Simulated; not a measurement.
# Ni4As4S4, r2SCAN: a self-consistent calculation at fixed positions

Program: an electronic-structure code (development build), plane waves with its own PAW datasets. The cell is a crystal's, with a point defect. It was generated, and needn't be a real material.

## Input

Lengths are in Å, energies in eV and positions fractional. Keys for the starting density, mixing and convergence are left out.

```yaml
crystal:
  lattice:
    - [5.643019, 0.071482, 0.039136]
    - [0.071482, 5.675347, 0.024737]
    - [0.039136, 0.024737, 5.841123]
  atoms:
    - { symbol: Ni, position: [0.999426, 0.985105, 0.979733] }
    - { symbol: Ni, position: [0.540599, 0.032335, 0.480384] }
    - { symbol: Ni, position: [0.511789, 0.504072, 0.001356] }
    - { symbol: Ni, position: [0.978391, 0.500982, 0.506925] }
    - { symbol: As, position: [0.589942, 0.610503, 0.648989] }
    - { symbol: As, position: [0.851414, 0.386255, 0.16257] }
    - { symbol: S, position: [0.107851, 0.903669, 0.337006] }
    - { symbol: As, position: [0.374984, 0.112038, 0.911071] }
    - { symbol: S, position: [0.379713, 0.376928, 0.387161] }
    - { symbol: S, position: [0.114263, 0.611822, 0.851356] }
    - { symbol: S, position: [0.867375, 0.108784, 0.597166] }
    - { symbol: As, position: [0.674039, 0.880958, 0.116616] }
kpoints:
  mp_grid: { grid: [3, 3, 3], shift: [0.0, 0.5, 0.0] }
magnetization:
  spin_polarized: false
scf:
  occupations: { method: fermi_dirac }
  lower_state_search: "off"
hamiltonian:
  pseudopotentials: { kind: paw }
  xc: r2scan
basis:
  ecutwfc: 500
```

## Result

- Free energy: -46463.8729 eV per cell, -3871.9894 eV per atom (its zero depends on the PAW datasets)
- Energy extrapolated to zero smearing: -46463.7666 eV per cell
- Valence electrons: 156
- k-points at the start of the run: 14
- Spin: not polarised

Electrons near each atom are the smooth valence density's integral over a sphere (radii in Å: Ni 1.38, As 1.40, S 1.32). The spheres may overlap, only waves up to 11 Å⁻¹ are summed, and the values aren't ionic charges.

| Atom | Electrons |
|---|---|
| Ni 1 | 18.29 |
| Ni 2 | 18.07 |
| Ni 3 | 18.10 |
| Ni 4 | 17.92 |
| As 5 | 14.18 |
| As 6 | 14.12 |
| S 7 | 5.28 |
| As 8 | 14.13 |
| S 9 | 5.43 |
| S 10 | 5.35 |
| S 11 | 5.50 |
| As 12 | 14.45 |

Long-wave Fourier components of the smooth valence density, as the integral over the cell of the density times exp(-iG·r), in electrons:

| h k l | d, Å | Re | Im |
|---|---|---|---|
| 0 0 1 | 5.841 | 13.0 | -2.41 |
| 0 1 0 | 5.674 | -0.23 | -1.55 |
| 1 0 0 | 5.641 | -11.3 | 21.8 |
| 0 1 1 | 4.087 | 7.09 | -2.67 |
| 1 0 1 | 4.085 | 9.64 | -10.5 |
| 0 1 -1 | 4.053 | 15.6 | 2.72 |
| 1 1 0 | 4.052 | -9.78 | -7.35 |
| 1 0 -1 | 4.031 | -13.4 | 3.84 |
| 1 -1 0 | 3.951 | 3.65 | -4.76 |
| 1 1 1 | 3.354 | 34.6 | 1.56 |
| 1 1 -1 | 3.305 | 30.9 | -7.12 |
| 1 -1 1 | 3.278 | 47.0 | 7.80 |
| 1 -1 -1 | 3.267 | 35.8 | -17.6 |
| 0 0 2 | 2.920 | 50.2 | -9.03 |

This state isn't known to be the ground state. Spin polarisation was switched off, and a magnetic state may lie much lower.
